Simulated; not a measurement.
# O18Pb6Te3Mg3, PBE: a self-consistent calculation at fixed positions

Program: an electronic-structure code (development build), plane waves with its own PAW datasets. The cell is a slab in vacuum. It was generated, and needn't be a real material.

## Input

Lengths are in Å, energies in eV and positions fractional. Keys for the starting density, mixing and convergence are left out.

```yaml
crystal:
  lattice:
    - [5.524274, 0.0, 0.0]
    - [2.855452, -4.916188, 0.0]
    - [0.0, 0.0, 25.920622]
  atoms:
    - { symbol: O, position: [0.380694, 0.401121, 0.063956] }
    - { symbol: O, position: [0.728483, 0.710291, 0.243343] }
    - { symbol: O, position: [0.072522, 0.06744, 0.423483] }
    - { symbol: O, position: [0.564554, 0.037728, 0.161145] }
    - { symbol: O, position: [0.880793, 0.395303, 0.335015] }
    - { symbol: O, position: [0.232419, 0.716366, 0.514683] }
    - { symbol: O, position: [0.032552, 0.041785, 0.156898] }
    - { symbol: O, position: [0.365916, 0.388186, 0.336796] }
    - { symbol: O, position: [0.708762, 0.716293, 0.519703] }
    - { symbol: O, position: [0.868923, 0.376515, 0.063658] }
    - { symbol: O, position: [0.194699, 0.729805, 0.242351] }
    - { symbol: O, position: [0.527747, 0.068726, 0.421389] }
    - { symbol: O, position: [0.039007, 0.570109, 0.154809] }
    - { symbol: O, position: [0.362029, 0.900299, 0.340208] }
    - { symbol: O, position: [0.715085, 0.248334, 0.516572] }
    - { symbol: O, position: [0.37542, 0.869984, 0.065849] }
    - { symbol: O, position: [0.713544, 0.204704, 0.245529] }
    - { symbol: O, position: [0.042397, 0.545456, 0.427287] }
    - { symbol: Pb, position: [0.546762, 0.536634, 0.154018] }
    - { symbol: Pb, position: [0.872632, 0.887001, 0.33502] }
    - { symbol: Pb, position: [0.225613, 0.227527, 0.513405] }
    - { symbol: Pb, position: [0.871956, 0.877384, 0.066256] }
    - { symbol: Pb, position: [0.217217, 0.211276, 0.243465] }
    - { symbol: Pb, position: [0.545882, 0.557434, 0.426922] }
    - { symbol: Te, position: [0.543162, 0.540063, 0.022795] }
    - { symbol: Te, position: [0.882713, 0.886046, 0.200767] }
    - { symbol: Te, position: [0.217842, 0.220391, 0.379959] }
    - { symbol: Mg, position: [0.206235, 0.215931, 0.112713] }
    - { symbol: Mg, position: [0.541372, 0.560762, 0.289272] }
    - { symbol: Mg, position: [0.886886, 0.897766, 0.469202] }
kpoints:
  mp_grid: { grid: [4, 4, 1], shift: [0.5, 0.0, 0.0] }
magnetization:
  spin_polarized: false
scf:
  occupations: { method: gaussian, width: 0.0143 }
  lower_state_search: "off"
hamiltonian:
  pseudopotentials: { kind: paw }
  xc: pbe
basis:
  ecutwfc: 420
```

## Result

- Free energy: -108351.3795 eV per cell, -3611.7126 eV per atom (its zero depends on the PAW datasets)
- Energy extrapolated to zero smearing: -108351.3770 eV per cell
- Valence electrons: 270
- k-points at the start of the run: 8
- Spin: not polarised

Electrons near each atom are the smooth valence density's integral over a sphere (radii in Å: O 0.95, Pb 1.40, Te 1.40, Mg 1.40). The spheres may overlap, only waves up to 11 Å⁻¹ are summed, and the values aren't ionic charges.

| Atom | Electrons |
|---|---|
| O 1 | 5.78 |
| O 2 | 5.73 |
| O 3 | 5.80 |
| O 4 | 5.80 |
| O 5 | 5.71 |
| O 6 | 5.35 |
| O 7 | 5.79 |
| O 8 | 5.75 |
| O 9 | 5.31 |
| O 10 | 5.73 |
| O 11 | 5.80 |
| O 12 | 5.81 |
| O 13 | 5.73 |
| O 14 | 5.76 |
| O 15 | 5.34 |
| O 16 | 5.67 |
| O 17 | 5.72 |
| O 18 | 5.69 |
| Pb 19 | 11.79 |
| Pb 20 | 11.77 |
| Pb 21 | 11.68 |
| Pb 22 | 11.79 |
| Pb 23 | 11.77 |
| Pb 24 | 11.78 |
| Te 25 | 14.82 |
| Te 26 | 15.71 |
| Te 27 | 15.66 |
| Mg 28 | 9.55 |
| Mg 29 | 9.67 |
| Mg 30 | 9.58 |

Long-wave Fourier components of the smooth valence density, as its integral over the cell times exp(-iG·r), in electrons:

| h k l | d, Å | Re | Im |
|---|---|---|---|
| 0 0 1 | 25.921 | -24.1 | -156 |
| 0 0 2 | 12.960 | 17.9 | -6.74 |
| 0 0 3 | 8.640 | -22.2 | -42.0 |
| 0 0 4 | 6.480 | 12.9 | -8.09 |
| 0 0 5 | 5.184 | -6.07 | -13.8 |
| 0 1 0 | 4.916 | -1.40 | -0.58 |
| 1 1 0 | 4.855 | 1.59 | 1.03 |
| 0 1 1 | 4.830 | -10.3 | 5.43 |
| 0 1 -1 | 4.830 | -11.1 | 14.8 |
| 1 0 0 | 4.777 | -0.60 | -0.78 |
| 1 1 1 | 4.772 | 20.6 | 0.86 |
| 1 1 -1 | 4.772 | 12.3 | -2.77 |
| 1 0 1 | 4.698 | -9.50 | 6.40 |
| 1 0 -1 | 4.698 | -9.68 | 15.2 |

This state isn't known to be the ground state.
